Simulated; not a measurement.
# La2O2Te, PBE: a self-consistent calculation at fixed positions

Program: an electronic-structure code (development build), plane waves with its own PAW datasets. The cell is a slab in vacuum. It was generated, and needn't be a real material.

## Input

Lengths are in Å, energies in eV and positions fractional. Keys for the starting density, mixing and convergence are left out.

```yaml
crystal:
  lattice:
    - [4.036858, 0.0, 0.0]
    - [-0.000418, 3.995392, 0.0]
    - [0.0, 0.0, 22.14592668]
  atoms:
    - { symbol: La, position: [0.467687, 0.428417, 0.3924055] }
    - { symbol: La, position: [0.950893, 0.962621, 0.50449776] }
    - { symbol: O, position: [0.921601, 0.436246, 0.45307173] }
    - { symbol: O, position: [0.419429, 0.909874, 0.44196921] }
    - { symbol: Te, position: [0.45961, 0.427484, 0.6075945] }
kpoints:
  mp_grid: { grid: [5, 5, 1], shift: [0.5, 0.5, 0.0] }
magnetization:
  spin_polarized: false
scf:
  occupations: { method: fermi_dirac }
hamiltonian:
  pseudopotentials: { kind: paw }
  xc: pbe
basis:
  ecutwfc: 420
efield:
  axis: 3
  dipole_correction: true
```

## Result

- Free energy: -20621.8221 eV per cell, -4124.3644 eV per atom (its zero depends on the PAW datasets)
- Energy extrapolated to zero smearing: -20621.7392 eV per cell
- Valence electrons: 50
- k-points at the start of the run: 13
- Spin: not polarised

Electrons near each atom are the smooth valence density's integral over a sphere (radii in Å: La 1.40, O 0.95, Te 1.40). The spheres may overlap, only waves up to 11 Å⁻¹ are summed, and the values aren't ionic charges.

| Atom | Electrons |
|---|---|
| La 1 | 8.34 |
| La 2 | 8.29 |
| O 3 | 5.74 |
| O 4 | 5.72 |
| Te 5 | 13.97 |

Long-wave Fourier components of the smooth valence density, as its integral over the cell times exp(-iG·r), in electrons:

| h k l | d, Å | Re | Im |
|---|---|---|---|
| 0 0 1 | 22.146 | -42.7 | -0.33 |
| 0 0 2 | 11.073 | 24.8 | 1.43 |
| 0 0 3 | 7.382 | -5.02 | -3.92 |
| 0 0 4 | 5.537 | -8.58 | 7.58 |
| 0 0 5 | 4.429 | 12.6 | -11.0 |
| 1 0 0 | 4.037 | -11.3 | -2.36 |
| 0 1 0 | 3.995 | -10.4 | -5.53 |
| 1 0 1 | 3.971 | 8.32 | -1.60 |
| 1 0 -1 | 3.971 | 6.62 | 4.39 |
| 0 1 1 | 3.932 | 8.94 | 0.68 |
| 0 1 -1 | 3.932 | 5.01 | 7.14 |
| 1 0 2 | 3.793 | 0.82 | 5.49 |
| 1 0 -2 | 3.793 | 3.33 | -3.52 |
| 0 1 2 | 3.758 | -1.79 | 4.94 |

This state isn't known to be the ground state.
